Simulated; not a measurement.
# CuO2Ca2Br2, PBE: a self-consistent calculation at fixed positions

Program: an electronic-structure code (development build), plane waves with its own PAW datasets. The cell is a slab in vacuum. It was generated, and needn't be a real material.

## Input

Lengths are in Å, energies in eV and positions fractional. Keys for the starting density, mixing and convergence are left out.

```yaml
crystal:
  lattice:
    - [4.01645, 0.0, 0.0]
    - [1.899657, 9.021873, 0.0]
    - [0.0, 0.0, 11.52594]
  atoms:
    - { symbol: Cu, position: [0.963954, 0.073309, 0.231323] }
    - { symbol: O, position: [0.984731, 0.016388, 0.064883] }
    - { symbol: O, position: [0.459274, 0.074496, 0.230172] }
    - { symbol: Ca, position: [0.418884, 0.192178, 0.040741] }
    - { symbol: Ca, position: [0.565982, 0.853081, 0.094563] }
    - { symbol: Br, position: [0.131861, 0.744082, 0.285352] }
    - { symbol: Br, position: [0.816682, 0.394732, 0.175443] }
kpoints:
  mp_grid: { grid: [5, 2, 1], shift: [0.5, 0.5, 0.0] }
magnetization:
  spin_polarized: false
scf:
  occupations: { method: fermi_dirac }
  lower_state_search: "off"
hamiltonian:
  pseudopotentials: { kind: paw }
  xc: pbe
basis:
  ecutwfc: 420
```

## Result

- Free energy: -16964.2320 eV per cell, -2423.4617 eV per atom (its zero depends on the PAW datasets)
- Energy extrapolated to zero smearing: -16964.1885 eV per cell
- Valence electrons: 65
- k-points at the start of the run: 5
- Spin: not polarised

Electrons near each atom are the smooth valence density's integral over a sphere (radii in Å: Cu 1.40, O 0.95, Ca 1.40, Br 1.40). The spheres may overlap, only waves up to 11 Å⁻¹ are summed, and the values aren't ionic charges.

| Atom | Electrons |
|---|---|
| Cu 1 | 18.49 |
| O 2 | 5.56 |
| O 3 | 5.56 |
| Ca 4 | 8.40 |
| Ca 5 | 8.37 |
| Br 6 | 6.00 |
| Br 7 | 6.00 |

Long-wave Fourier components of the smooth valence density, as its integral over the cell times exp(-iG·r), in electrons:

| h k l | d, Å | Re | Im |
|---|---|---|---|
| 0 0 1 | 11.526 | 26.5 | -47.1 |
| 0 1 0 | 9.022 | 30.9 | -10.1 |
| 0 1 1 | 7.104 | 6.64 | -29.6 |
| 0 1 -1 | 7.104 | 19.4 | 15.5 |
| 0 0 2 | 5.763 | -16.9 | -23.5 |
| 0 1 2 | 4.857 | -14.5 | -8.61 |
| 0 1 -2 | 4.857 | -3.50 | 13.6 |
| 0 2 0 | 4.511 | 7.80 | -12.1 |
| 0 2 1 | 4.201 | -9.77 | -8.95 |
| 0 2 -1 | 4.201 | 12.7 | 9.10 |
| 1 0 0 | 3.930 | 8.30 | 2.90 |
| 1 1 0 | 3.910 | 8.66 | -2.67 |
| 0 0 3 | 3.842 | -3.83 | 7.23 |
| 1 0 1 | 3.720 | -0.88 | -9.32 |

This state isn't known to be the ground state.
